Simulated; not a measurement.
# Dy2Ni2Ga4, r2SCAN: a self-consistent calculation at fixed positions

Program: an electronic-structure code (development build), plane waves with its own PAW datasets. The cell is a known structure type with other elements put in, at an estimated volume. It was generated, and needn't be a real material.

## Input

Lengths are in Å, energies in eV and positions fractional. Keys for the starting density, mixing and convergence are left out.

```yaml
crystal:
  lattice:
    - [4.131166, 0.0, 0.0]
    - [2.065583, -5.27564, 0.0]
    - [0.0, 0.0, -7.085023]
  atoms:
    - { symbol: Dy, position: [0.4421, 0.1158, 0.25] }
    - { symbol: Dy, position: [0.5579, 0.8842, 0.75] }
    - { symbol: Ni, position: [0.2814, 0.4372, 0.75] }
    - { symbol: Ni, position: [0.7186, 0.5628, 0.25] }
    - { symbol: Ga, position: [0.1608, 0.6784, 0.4432] }
    - { symbol: Ga, position: [0.8392, 0.3216, 0.9432] }
    - { symbol: Ga, position: [0.8392, 0.3216, 0.5568] }
    - { symbol: Ga, position: [0.1608, 0.6784, 0.0568] }
kpoints:
  mp_grid: { grid: [5, 4, 3], shift: [0.5, 0.5, 0.0] }
magnetization:
  spin_polarized: false
scf:
  occupations: { method: fermi_dirac }
  lower_state_search: standard
hamiltonian:
  pseudopotentials: { kind: paw }
  xc: r2scan
basis:
  ecutwfc: 500
```

## Result

- Free energy: -48083.3251 eV per cell, -6010.4156 eV per atom (its zero depends on the PAW datasets)
- Energy extrapolated to zero smearing: -48082.9669 eV per cell
- Valence electrons: 128
- k-points at the start of the run: 30 (the crystal's symmetry wasn't imposed)
- Spin: not polarised

Electrons near each atom are the smooth valence density's integral over a sphere (radii in Å: Dy 1.40, Ni 1.38, Ga 1.40). The spheres may overlap, only waves up to 11 Å⁻¹ are summed, and the values aren't ionic charges.

| Atom | Electrons |
|---|---|
| Dy 1 | 17.78 |
| Dy 2 | 17.78 |
| Ni 3 | 17.80 |
| Ni 4 | 17.80 |
| Ga 5 | 12.10 |
| Ga 6 | 12.10 |
| Ga 7 | 12.10 |
| Ga 8 | 12.10 |

Long-wave Fourier components of the smooth valence density, as its integral over the cell times exp(-iG·r), in electrons:

| h k l | d, Å | Re | Im |
|---|---|---|---|
| 0 1 0 | 5.276 | -25.0 | 0.00 |
| 0 1 1 | 4.231 | 4.91 | 0.00 |
| 0 1 -1 | 4.231 | -4.91 | 0.00 |
| 1 0 0 | 3.847 | -11.5 | 0.00 |
| 1 1 0 | 3.847 | -11.4 | 0.00 |
| 0 0 2 | 3.542 | -27.5 | 0.00 |
| 1 0 1 | 3.381 | 7.17 | 0.00 |
| 1 0 -1 | 3.381 | -7.18 | 0.00 |
| 1 1 1 | 3.381 | -7.18 | 0.00 |
| 1 1 -1 | 3.381 | 7.17 | 0.00 |
| 0 1 2 | 2.941 | -5.37 | 0.00 |
| 0 1 -2 | 2.941 | -5.36 | 0.00 |
| 1 -1 0 | 2.678 | -30.1 | 0.00 |
| 1 2 0 | 2.678 | -30.1 | 0.00 |

This state isn't known to be the ground state.
